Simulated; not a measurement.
# Ce2V2O8, PBE: a self-consistent calculation at fixed positions

Program: an electronic-structure code (development build), plane waves with its own PAW datasets. The cell is a known structure type with other elements put in, at an estimated volume. It was generated, and needn't be a real material.

## Input

Lengths are in Å, energies in eV and positions fractional. Keys for the starting density, mixing and convergence are left out.

```yaml
crystal:
  lattice:
    - [0.0, 5.26007, 0.0]
    - [5.26007, 0.0, 0.0]
    - [2.630035, 2.630035, -5.857315]
  atoms:
    - { symbol: Ce, position: [0.875, 0.625, 0.75] }
    - { symbol: Ce, position: [0.125, 0.375, 0.25] }
    - { symbol: V, position: [0.375, 0.125, 0.75] }
    - { symbol: V, position: [0.625, 0.875, 0.25] }
    - { symbol: O, position: [0.21821, 0.34291, 0.58738] }
    - { symbol: O, position: [0.84291, 0.19441, 0.08738] }
    - { symbol: O, position: [0.69441, 0.06971, 0.58738] }
    - { symbol: O, position: [0.56971, 0.71821, 0.08738] }
    - { symbol: O, position: [0.78179, 0.65709, 0.41262] }
    - { symbol: O, position: [0.15709, 0.80559, 0.91262] }
    - { symbol: O, position: [0.30559, 0.93029, 0.41262] }
    - { symbol: O, position: [0.43029, 0.28179, 0.91262] }
kpoints:
  mp_grid: { grid: [4, 4, 3], shift: [0.0, 0.0, 0.5] }
magnetization:
  spin_polarized: false
scf:
  occupations: { method: fermi_dirac, width: 0.0234 }
  lower_state_search: "off"
hamiltonian:
  pseudopotentials: { kind: paw }
  xc: pbe
basis:
  ecutwfc: 420
```

## Result

- Free energy: -23530.3754 eV per cell, -1960.8646 eV per atom (its zero depends on the PAW datasets)
- Energy extrapolated to zero smearing: -23530.3367 eV per cell
- Valence electrons: 98
- k-points at the start of the run: 26
- Spin: not polarised

Electrons near each atom are the smooth valence density's integral over a sphere (radii in Å: Ce 1.40, V 1.40, O 0.95). The spheres may overlap, only waves up to 11 Å⁻¹ are summed, and the values aren't ionic charges.

| Atom | Electrons |
|---|---|
| Ce 1 | 9.19 |
| Ce 2 | 9.19 |
| V 3 | 14.54 |
| V 4 | 14.54 |
| O 5 | 5.72 |
| O 6 | 5.72 |
| O 7 | 5.72 |
| O 8 | 5.72 |
| O 9 | 5.72 |
| O 10 | 5.72 |
| O 11 | 5.72 |
| O 12 | 5.72 |

Long-wave Fourier components of the smooth valence density, as its integral over the cell times exp(-iG·r), in electrons:

| h k l | d, Å | Re | Im |
|---|---|---|---|
| 0 1 0 | 4.798 | 9.15 | 0.00 |
| 0 1 1 | 4.798 | 9.15 | 0.00 |
| 1 0 0 | 4.798 | -9.15 | 0.00 |
| 1 0 1 | 4.798 | 9.15 | 0.00 |
| 1 1 0 | 3.140 | -27.6 | 0.00 |
| 1 1 2 | 3.140 | 27.6 | 0.00 |
| 1 -1 1 | 3.140 | 27.6 | 0.00 |
| 1 -1 -1 | 3.140 | -27.6 | 0.00 |
| 0 1 2 | 3.135 | -12.9 | 0.00 |
| 0 1 -1 | 3.135 | -12.9 | 0.00 |
| 1 0 2 | 3.135 | 12.9 | 0.00 |
| 1 0 -1 | 3.135 | -12.9 | 0.00 |
| 0 0 2 | 2.929 | -8.72 | 0.00 |
| 0 2 1 | 2.630 | 3.50 | 0.00 |

This state isn't known to be the ground state.
